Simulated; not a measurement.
# CuCd2C2O8, r2SCAN: a self-consistent calculation at fixed positions

Program: an electronic-structure code (development build), plane waves with its own PAW datasets. The cell is a known structure type with other elements put in, at an estimated volume. It was generated, and needn't be a real material.

## Input

Lengths are in Å, energies in eV and positions fractional. Keys for the starting density, mixing and convergence are left out.

```yaml
crystal:
  lattice:
    - [4.55682, 0.0, 0.0]
    - [1.8191, 4.977382, 0.0]
    - [0.408606, 1.693693, 6.141194]
  atoms:
    - { symbol: Cu, position: [0.0, 0.0, 0.0] }
    - { symbol: Cd, position: [0.2932, 0.28014, 0.31066] }
    - { symbol: Cd, position: [0.7068, 0.71986, 0.68934] }
    - { symbol: C, position: [0.37203, 0.3199, 0.78682] }
    - { symbol: C, position: [0.62797, 0.6801, 0.21318] }
    - { symbol: O, position: [0.798, 0.3928, 0.3243] }
    - { symbol: O, position: [0.202, 0.6072, 0.6757] }
    - { symbol: O, position: [0.311, 0.6921, 0.1636] }
    - { symbol: O, position: [0.689, 0.3079, 0.8364] }
    - { symbol: O, position: [0.2297, 0.2256, 0.9932] }
    - { symbol: O, position: [0.7703, 0.7744, 0.0068] }
    - { symbol: O, position: [0.3801, 0.1346, 0.6523] }
    - { symbol: O, position: [0.6199, 0.8654, 0.3477] }
kpoints:
  mp_grid: { grid: [4, 4, 3], shift: [0.5, 0.0, 0.5] }
magnetization:
  spin_polarized: false
scf:
  occupations: { method: methfessel_paxton, width: 0.0123 }
  lower_state_search: "off"
hamiltonian:
  pseudopotentials: { kind: paw }
  xc: r2scan
basis:
  ecutwfc: 500
```

## Result

- Free energy: -28210.4521 eV per cell, -2170.0348 eV per atom (its zero depends on the PAW datasets)
- Energy extrapolated to zero smearing: -28210.4520 eV per cell
- Valence electrons: 115
- k-points at the start of the run: 24
- Spin: not polarised

Electrons near each atom are the smooth valence density's integral over a sphere (radii in Å: Cu 1.40, Cd 1.40, C 1.06, O 0.95). The spheres may overlap, only waves up to 11 Å⁻¹ are summed, and the values aren't ionic charges.

| Atom | Electrons |
|---|---|
| Cu 1 | 19.59 |
| Cd 2 | 18.90 |
| Cd 3 | 18.90 |
| C 4 | 4.82 |
| C 5 | 4.82 |
| O 6 | 5.76 |
| O 7 | 5.76 |
| O 8 | 5.81 |
| O 9 | 5.81 |
| O 10 | 5.83 |
| O 11 | 5.83 |
| O 12 | 5.80 |
| O 13 | 5.80 |

Long-wave Fourier components of the smooth valence density, as its integral over the cell times exp(-iG·r), in electrons:

| h k l | d, Å | Re | Im |
|---|---|---|---|
| 0 0 1 | 6.141 | 11.2 | 0.00 |
| 0 1 0 | 4.798 | 4.42 | 0.00 |
| 0 1 1 | 4.389 | 2.11 | 0.00 |
| 1 0 0 | 4.278 | -3.17 | 0.00 |
| 1 1 0 | 3.922 | -19.7 | 0.00 |
| 1 1 1 | 3.629 | 23.8 | 0.00 |
| 1 0 -1 | 3.564 | 36.5 | 0.00 |
| 1 0 1 | 3.458 | 2.98 | 0.00 |
| 0 1 -1 | 3.371 | 29.9 | 0.00 |
| 0 0 2 | 3.071 | -12.3 | 0.00 |
| 1 1 -1 | 3.055 | 23.4 | 0.00 |
| 0 1 2 | 2.970 | 50.0 | 0.00 |
| 1 -1 0 | 2.761 | 37.7 | 0.00 |
| 1 -1 -1 | 2.700 | 6.60 | 0.00 |

This state isn't known to be the ground state.
